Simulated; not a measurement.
# Pd4Se8, r2SCAN: a self-consistent calculation at fixed positions

Program: an electronic-structure code (development build), plane waves with its own PAW datasets. The cell is strained, with displaced atoms. It was generated, and needn't be a real material.

## Input

Lengths are in Å, energies in eV and positions fractional. Keys for the starting density, mixing and convergence are left out.

```yaml
crystal:
  lattice:
    - [5.651142, -0.007834, -0.091252]
    - [-0.008001, 5.763362, -0.241817]
    - [-0.122204, -0.317096, 7.956599]
  atoms:
    - { symbol: Pd, position: [0.036524, 0.054361, 0.004777] }
    - { symbol: Pd, position: [0.479542, 0.982948, 0.494376] }
    - { symbol: Pd, position: [0.505291, 0.530208, 0.97731] }
    - { symbol: Pd, position: [0.998478, 0.54404, 0.452046] }
    - { symbol: Se, position: [0.094927, 0.160461, 0.437143] }
    - { symbol: Se, position: [0.343528, 0.906639, 0.906207] }
    - { symbol: Se, position: [0.630163, 0.39983, 0.59949] }
    - { symbol: Se, position: [0.882623, 0.624739, 0.108669] }
    - { symbol: Se, position: [0.886647, 0.862963, 0.606201] }
    - { symbol: Se, position: [0.609475, 0.047533, 0.109963] }
    - { symbol: Se, position: [0.395818, 0.612867, 0.431855] }
    - { symbol: Se, position: [0.096038, 0.393121, 0.948537] }
kpoints:
  mp_grid: { grid: [3, 3, 3], shift: [0.5, 0.5, 0.5] }
magnetization:
  spin_polarized: false
scf:
  occupations: { method: fermi_dirac }
  lower_state_search: "off"
hamiltonian:
  pseudopotentials: { kind: paw }
  xc: r2scan
basis:
  ecutwfc: 500
```

## Result

- Free energy: -71765.8465 eV per cell, -5980.4872 eV per atom (its zero depends on the PAW datasets)
- Energy extrapolated to zero smearing: -71765.7997 eV per cell
- Valence electrons: 200
- k-points at the start of the run: 14
- Spin: not polarised

Electrons near each atom are the smooth valence density's integral over a sphere (radii in Å: Pd 1.40, Se 1.40). The spheres may overlap, only waves up to 11 Å⁻¹ are summed, and the values aren't ionic charges.

| Atom | Electrons |
|---|---|
| Pd 1 | 18.00 |
| Pd 2 | 17.53 |
| Pd 3 | 17.36 |
| Pd 4 | 17.77 |
| Se 5 | 15.18 |
| Se 6 | 15.57 |
| Se 7 | 15.07 |
| Se 8 | 15.29 |
| Se 9 | 15.14 |
| Se 10 | 15.04 |
| Se 11 | 15.49 |
| Se 12 | 15.80 |

Long-wave Fourier components of the smooth valence density, as the integral over the cell of the density times exp(-iG·r), in electrons:

| h k l | d, Å | Re | Im |
|---|---|---|---|
| 0 0 1 | 7.933 | -0.94 | -3.57 |
| 0 1 0 | 5.749 | -1.29 | 8.16 |
| 1 0 0 | 5.649 | 4.51 | -3.26 |
| 0 1 -1 | 4.847 | 4.49 | -6.69 |
| 1 0 -1 | 4.672 | 1.04 | 1.16 |
| 1 0 1 | 4.534 | 5.15 | -9.93 |
| 0 1 1 | 4.484 | 4.93 | -1.76 |
| 1 -1 0 | 4.039 | 0.94 | 1.93 |
| 1 1 0 | 4.020 | -9.33 | -15.7 |
| 0 0 2 | 3.967 | 95.8 | 0.72 |
| 1 1 -1 | 3.707 | -0.81 | -24.8 |
| 1 -1 1 | 3.651 | 14.5 | 13.4 |
| 1 -1 -1 | 3.550 | -0.88 | -4.17 |
| 1 1 1 | 3.476 | 6.48 | 6.74 |

This state isn't known to be the ground state.
